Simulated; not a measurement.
# Y4F4I4, a composed functional: a self-consistent calculation at fixed positions

Program: an electronic-structure code (development build), plane waves with its own PAW datasets. The cell is a known structure type with other elements put in, then strained and with its atoms displaced. It was generated, and needn't be a real material.

## Input

Lengths are in Å, energies in eV and positions fractional. Keys for the starting density, mixing and convergence are left out.

```yaml
crystal:
  lattice:
    - [4.572522, 0.142849, 0.032943]
    - [-2.16255, 3.793897, -0.025846]
    - [0.135551, -0.044542, 18.042165]
  atoms:
    - { symbol: "Y", position: [0.34535, 0.664508, 0.250268] }
    - { symbol: "Y", position: [0.668378, 0.333009, 0.748186] }
    - { symbol: F, position: [0.33067, 0.656489, 0.751653] }
    - { symbol: F, position: [0.677008, 0.338122, 0.248061] }
    - { symbol: I, position: [0.329285, 0.661446, 0.085804] }
    - { symbol: I, position: [0.672235, 0.32807, 0.584452] }
    - { symbol: I, position: [0.324645, 0.659553, 0.41414] }
    - { symbol: I, position: [0.657883, 0.331546, 0.914197] }
    - { symbol: F, position: [0.006586, 0.999121, 0.247885] }
    - { symbol: F, position: [0.011742, 0.000827, 0.751277] }
    - { symbol: "Y", position: [0.005958, 0.004473, 0.999312] }
    - { symbol: "Y", position: [0.992695, 0.004221, 0.49927] }
kpoints:
  mp_grid: { grid: [5, 5, 1], shift: [0.0, 0.0, 0.0] }
magnetization:
  spin_polarized: false
scf:
  occupations: { method: fermi_dirac }
  lower_state_search: "off"
hamiltonian:
  pseudopotentials: { kind: paw }
  xc: { exchange: { pbe: 0.57, rpbe: 0.43 }, correlation: pbe }
basis:
  ecutwfc: 420
```

## Result

- Free energy: -48723.4219 eV per cell, -4060.2852 eV per atom (its zero depends on the PAW datasets)
- Energy extrapolated to zero smearing: -48723.2811 eV per cell
- Valence electrons: 140
- k-points at the start of the run: 13
- Spin: not polarised

Electrons near each atom are the smooth valence density's integral over a sphere (radii in Å: Y 1.40, F 0.96, I 1.40). The spheres may overlap, only waves up to 11 Å⁻¹ are summed, and the values aren't ionic charges.

| Atom | Electrons |
|---|---|
| Y 1 | 8.61 |
| Y 2 | 8.61 |
| F 3 | 6.67 |
| F 4 | 6.67 |
| I 5 | 15.22 |
| I 6 | 15.23 |
| I 7 | 15.23 |
| I 8 | 15.22 |
| F 9 | 6.67 |
| F 10 | 6.67 |
| Y 11 | 8.99 |
| Y 12 | 9.01 |

Long-wave Fourier components of the smooth valence density, as its integral over the cell times exp(-iG·r), in electrons:

| h k l | d, Å | Re | Im |
|---|---|---|---|
| 0 0 1 | 18.041 | 0.10 | -0.13 |
| 0 0 2 | 9.020 | 3.07 | 0.03 |
| 0 0 3 | 6.013 | -0.92 | 0.01 |
| 0 0 4 | 4.510 | 26.3 | 0.48 |
| 1 0 0 | 4.043 | -10.8 | -0.84 |
| 1 0 1 | 3.954 | -23.2 | -1.33 |
| 1 0 -1 | 3.937 | 21.2 | -0.73 |
| 0 1 0 | 3.860 | -12.2 | -1.29 |
| 1 -1 0 | 3.825 | -11.0 | 0.45 |
| 0 1 -1 | 3.778 | -22.1 | -0.35 |
| 0 1 1 | 3.770 | 22.0 | 0.86 |
| 1 -1 1 | 3.753 | 23.2 | -1.17 |
| 1 -1 -1 | 3.730 | -20.6 | -0.76 |
| 1 0 2 | 3.704 | 3.19 | -0.26 |

This state isn't known to be the ground state.
